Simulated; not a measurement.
# FeSbO4, a composed functional: a self-consistent calculation at fixed positions

Program: an electronic-structure code (development build), plane waves with its own PAW datasets. The cell is a known structure type with other elements put in, at an estimated volume. It was generated, and needn't be a real material.

## Input

Lengths are in Å, energies in eV and positions fractional. Keys for the starting density, mixing and convergence are left out.

```yaml
crystal:
  lattice:
    - [-2.479471, 2.479471, 3.359936]
    - [2.479471, -2.479471, 3.359936]
    - [2.479471, 2.479471, -3.359936]
  atoms:
    - { symbol: Fe, position: [0.0, 0.0, 0.0], spin: 4.0 }
    - { symbol: Sb, position: [0.25, 0.75, 0.5], spin: 0.0 }
    - { symbol: O, position: [0.389, 0.35, 0.503], spin: 0.0 }
    - { symbol: O, position: [0.65, 0.153, 0.039], spin: 0.0 }
    - { symbol: O, position: [0.847, 0.886, 0.497], spin: 0.0 }
    - { symbol: O, position: [0.114, 0.611, 0.961], spin: 0.0 }
kpoints:
  mp_grid: { grid: [3, 3, 3], shift: [0, 0, 0] }
magnetization:
  spin_polarized: true
scf:
  occupations: { method: methfessel_paxton, width: 0.0634 }
hamiltonian:
  pseudopotentials: { kind: paw }
  xc: { exchange: pbe, correlation: pbe, exx: { coeff: 0.092 } }
total_charge: 1
basis:
  ecutwfc: 420
```

## Result

The hybrid ran on the mesh above. Its free energy and density were then corrected to a 5×5×5 mesh, by adding the change that a PBE run showed between the two meshes.

- Free energy: -13235.6740 eV per cell, -2205.9457 eV per atom (its zero depends on the PAW datasets)
- Valence electrons: 54
- k-points at the start of the run: 6
- Spin: collinear
- Total spin moment of the cell: about 4.0 μB

Electrons near each atom are the smooth valence density's integral over a sphere (radii in Å: Fe 1.40, Sb 1.40, O 0.95). The spheres may overlap, only waves up to 11 Å⁻¹ are summed, and the values aren't ionic charges. The spin moments are the program's own, from other spheres that don't overlap.

| Atom | Electrons | Spin moment, μB |
|---|---|---|
| Fe 1 | 15.78 | 3.17 |
| Sb 2 | 12.95 | 0.01 |
| O 3 | 5.46 | 0.11 |
| O 4 | 5.46 | 0.11 |
| O 5 | 5.46 | 0.11 |
| O 6 | 5.46 | 0.11 |

Long-wave Fourier components of the smooth valence density, as its integral over the cell times exp(-iG·r), in electrons:

| h k l | d, Å | Re | Im |
|---|---|---|---|
| 0 1 0 | 3.990 | 12.4 | 8.69 |
| 0 1 -1 | 3.990 | 12.4 | -8.69 |
| 1 0 0 | 3.990 | 12.4 | -8.69 |
| 1 0 -1 | 3.990 | 12.4 | 8.69 |
| 0 0 1 | 3.506 | 2.13 | 0.00 |
| 1 -1 0 | 3.506 | 2.13 | 0.00 |
| 1 1 -1 | 3.360 | 3.99 | 0.00 |
| 1 -1 1 | 2.479 | 2.63 | 0.00 |
| 1 -1 -1 | 2.479 | 2.63 | 0.00 |
| 0 2 -1 | 2.426 | 17.1 | -14.5 |
| 1 1 0 | 2.426 | 17.1 | 14.5 |
| 1 1 -2 | 2.426 | 17.1 | 14.5 |
| 2 0 -1 | 2.426 | 17.1 | -14.5 |
| 2 -1 -1 | 2.106 | 10.9 | -7.28 |

This state isn't known to be the ground state.
